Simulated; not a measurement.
# Pb3Y, PBE: a self-consistent calculation at fixed positions

Program: an electronic-structure code (development build), plane waves with its own PAW datasets. The cell matches entry 1523308 of the Crystallography Open Database, at 1.012 times its volume per atom.

## Input

Lengths are in Å, energies in eV and positions fractional. Keys for the starting density, mixing and convergence are left out.

```yaml
crystal:
  lattice:
    - [4.84301, 0.0, 0.0]
    - [0.0, 4.84301, 0.0]
    - [0.0, 0.0, 4.84301]
  atoms:
    - { symbol: Pb, position: [0.0, 0.5, 0.5] }
    - { symbol: Pb, position: [0.5, 0.0, 0.5] }
    - { symbol: Pb, position: [0.5, 0.5, 0.0] }
    - { symbol: "Y", position: [0.0, 0.0, 0.0] }
kpoints:
  mp_grid: { grid: [4, 4, 4], shift: [0.0, 0.0, 0.0] }
magnetization:
  spin_polarized: false
scf:
  occupations: { method: fermi_dirac }
  lower_state_search: "off"
hamiltonian:
  pseudopotentials: { kind: paw }
  xc: pbe
basis:
  ecutwfc: 420
```

## Result

- Free energy: -39569.0394 eV per cell, -9892.2598 eV per atom (its zero depends on the PAW datasets)
- Energy extrapolated to zero smearing: -39569.0044 eV per cell
- Valence electrons: 53
- k-points at the start of the run: 10
- Spin: not polarised

Electrons near each atom are the smooth valence density's integral over a sphere (radii in Å: Pb 1.40, Y 1.40). The spheres may overlap, only waves up to 11 Å⁻¹ are summed, and the values aren't ionic charges.

| Atom | Electrons |
|---|---|
| Pb 1 | 12.07 |
| Pb 2 | 12.07 |
| Pb 3 | 12.07 |
| Y 4 | 8.79 |

Long-wave Fourier components of the smooth valence density, as its integral over the cell times exp(-iG·r), in electrons:

| h k l | d, Å | Re | Im |
|---|---|---|---|
| 0 0 1 | 4.843 | -2.86 | 0.00 |
| 0 1 0 | 4.843 | -2.86 | 0.00 |
| 1 0 0 | 4.843 | -2.86 | 0.00 |
| 0 1 1 | 3.425 | -2.59 | 0.00 |
| 0 1 -1 | 3.425 | -2.59 | 0.00 |
| 1 0 1 | 3.425 | -2.59 | 0.00 |
| 1 0 -1 | 3.425 | -2.59 | 0.00 |
| 1 1 0 | 3.425 | -2.59 | 0.00 |
| 1 -1 0 | 3.425 | -2.59 | 0.00 |
| 1 1 1 | 2.796 | 25.5 | 0.00 |
| 1 1 -1 | 2.796 | 25.5 | 0.00 |
| 1 -1 1 | 2.796 | 25.5 | 0.00 |
| 1 -1 -1 | 2.796 | 25.5 | 0.00 |
| 0 0 2 | 2.421 | 21.2 | 0.00 |

This state isn't known to be the ground state.
